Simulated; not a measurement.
# Ca3Li3Pb3, r2SCAN: a self-consistent calculation at fixed positions

Program: an electronic-structure code (development build), plane waves with its own PAW datasets. The cell is strained, with displaced atoms. It was generated, and needn't be a real material.

## Input

Lengths are in Å, energies in eV and positions fractional. Keys for the starting density, mixing and convergence are left out.

```yaml
crystal:
  lattice:
    - [2.435116, 4.121534, -0.027546]
    - [-2.440314, 4.124535, 0.025974]
    - [-0.119234, -0.002021, 11.078666]
  atoms:
    - { symbol: Ca, position: [0.005983, 0.003484, 0.332722] }
    - { symbol: Ca, position: [0.000708, 0.998557, 0.671005] }
    - { symbol: Ca, position: [0.991304, 0.004268, 0.999303] }
    - { symbol: Li, position: [0.665687, 0.652493, 0.20304] }
    - { symbol: Li, position: [0.663833, 0.674055, 0.790336] }
    - { symbol: Li, position: [0.341085, 0.331942, 0.502189] }
    - { symbol: Pb, position: [0.323884, 0.339915, 0.150893] }
    - { symbol: Pb, position: [0.333455, 0.332851, 0.850748] }
    - { symbol: Pb, position: [0.665823, 0.666017, 0.494654] }
kpoints:
  mp_grid: { grid: [4, 4, 2], shift: [0.0, 0.5, 0.0] }
magnetization:
  spin_polarized: false
scf:
  occupations: { method: fermi_dirac }
  lower_state_search: "off"
hamiltonian:
  pseudopotentials: { kind: paw }
  xc: r2scan
basis:
  ecutwfc: 500
```

## Result

- Free energy: -41848.2232 eV per cell, -4649.8026 eV per atom (its zero depends on the PAW datasets)
- Energy extrapolated to zero smearing: -41848.1776 eV per cell
- Valence electrons: 81
- k-points at the start of the run: 16
- Spin: not polarised

Electrons near each atom are the smooth valence density's integral over a sphere (radii in Å: Ca 1.40, Li 1.40, Pb 1.40). The spheres may overlap, only waves up to 11 Å⁻¹ are summed, and the values aren't ionic charges.

| Atom | Electrons |
|---|---|
| Ca 1 | 8.40 |
| Ca 2 | 8.39 |
| Ca 3 | 8.42 |
| Li 4 | 2.72 |
| Li 5 | 2.71 |
| Li 6 | 2.72 |
| Pb 7 | 12.19 |
| Pb 8 | 12.19 |
| Pb 9 | 12.22 |

Long-wave Fourier components of the smooth valence density, as its integral over the cell times exp(-iG·r), in electrons:

| h k l | d, Å | Re | Im |
|---|---|---|---|
| 0 0 1 | 11.077 | 1.27 | -0.31 |
| 0 0 2 | 5.538 | 2.23 | 0.88 |
| 0 1 0 | 4.199 | 2.35 | -6.85 |
| 1 0 0 | 4.194 | 3.10 | -6.83 |
| 1 1 0 | 4.123 | 2.89 | 6.20 |
| 0 1 1 | 3.950 | -0.24 | -14.5 |
| 1 0 -1 | 3.947 | 0.44 | -14.8 |
| 0 1 -1 | 3.902 | -0.41 | -15.9 |
| 1 0 1 | 3.898 | 0.10 | -14.9 |
| 1 1 -1 | 3.865 | 0.46 | 15.1 |
| 1 1 1 | 3.864 | -1.12 | 15.4 |
| 0 0 3 | 3.692 | -12.4 | -1.12 |
| 0 1 2 | 3.376 | -1.18 | 7.49 |
| 1 0 -2 | 3.374 | -1.04 | 8.26 |

This state isn't known to be the ground state.
